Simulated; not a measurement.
# RhPtS6, a composed functional: a self-consistent calculation at fixed positions

Program: an electronic-structure code (development build), plane waves with its own PAW datasets. The cell is a known structure type with other elements put in, then strained and with its atoms displaced. It was generated, and needn't be a real material.

## Input

Lengths are in Å, energies in eV and positions fractional. Keys for the starting density, mixing and convergence are left out.

```yaml
crystal:
  lattice:
    - [5.861386, 0.012335, 0.05312]
    - [-2.920011, 5.219823, 0.059259]
    - [0.043194, -3.390126, 5.642643]
  atoms:
    - { symbol: Rh, position: [0.023014, 0.023361, 0.98972] }
    - { symbol: Pt, position: [0.500062, 0.97592, 0.489488] }
    - { symbol: S, position: [0.227159, 0.140386, 0.737834] }
    - { symbol: S, position: [0.594331, 0.853553, 0.777535] }
    - { symbol: S, position: [0.890068, 0.471473, 0.734983] }
    - { symbol: S, position: [0.709552, 0.8434, 0.265751] }
    - { symbol: S, position: [0.42841, 0.158801, 0.261911] }
    - { symbol: S, position: [0.123418, 0.545398, 0.28024] }
kpoints:
  mp_grid: { grid: [4, 4, 3], shift: [0.5, 0.0, 0.5] }
magnetization:
  spin_polarized: false
scf:
  occupations: { method: fermi_dirac, width: 0.0261 }
  lower_state_search: "off"
hamiltonian:
  pseudopotentials: { kind: paw }
  xc:
    exchange: { pbe: { weight: 1.0, kappa: 0.77, mu: 0.211 } }
    correlation: pbe
basis:
  ecutwfc: 420
```

## Result

- Free energy: -24301.6675 eV per cell, -3037.7084 eV per atom (its zero depends on the PAW datasets)
- Energy extrapolated to zero smearing: -24301.6603 eV per cell
- Valence electrons: 71
- k-points at the start of the run: 24
- Spin: not polarised

Electrons near each atom are the smooth valence density's integral over a sphere (radii in Å: Rh 1.40, Pt 1.40, S 1.32). The spheres may overlap, only waves up to 11 Å⁻¹ are summed, and the values aren't ionic charges.

| Atom | Electrons |
|---|---|
| Rh 1 | 16.16 |
| Pt 2 | 17.54 |
| S 3 | 5.21 |
| S 4 | 5.08 |
| S 5 | 5.03 |
| S 6 | 5.48 |
| S 7 | 5.11 |
| S 8 | 5.22 |

Long-wave Fourier components of the smooth valence density, as its integral over the cell times exp(-iG·r), in electrons:

| h k l | d, Å | Re | Im |
|---|---|---|---|
| 0 0 1 | 5.697 | -2.34 | -0.04 |
| 0 1 -1 | 4.950 | -1.64 | -4.01 |
| 1 0 0 | 4.947 | -2.20 | -1.82 |
| 1 -1 0 | 4.891 | -2.17 | 3.14 |
| 0 1 0 | 4.524 | 28.7 | 0.60 |
| 1 -1 1 | 4.380 | 28.3 | 1.38 |
| 1 0 -1 | 4.332 | 27.0 | -5.16 |
| 1 0 1 | 3.333 | 21.3 | 2.03 |
| 1 -1 -1 | 3.277 | 22.2 | -3.50 |
| 0 1 -2 | 3.255 | 22.7 | -3.48 |
| 1 1 -1 | 2.999 | 12.3 | -3.31 |
| 1 -2 1 | 2.989 | 14.1 | -0.11 |
| 2 -1 0 | 2.930 | 13.9 | -3.94 |
| 0 1 1 | 2.904 | 1.78 | -2.58 |

This state isn't known to be the ground state.
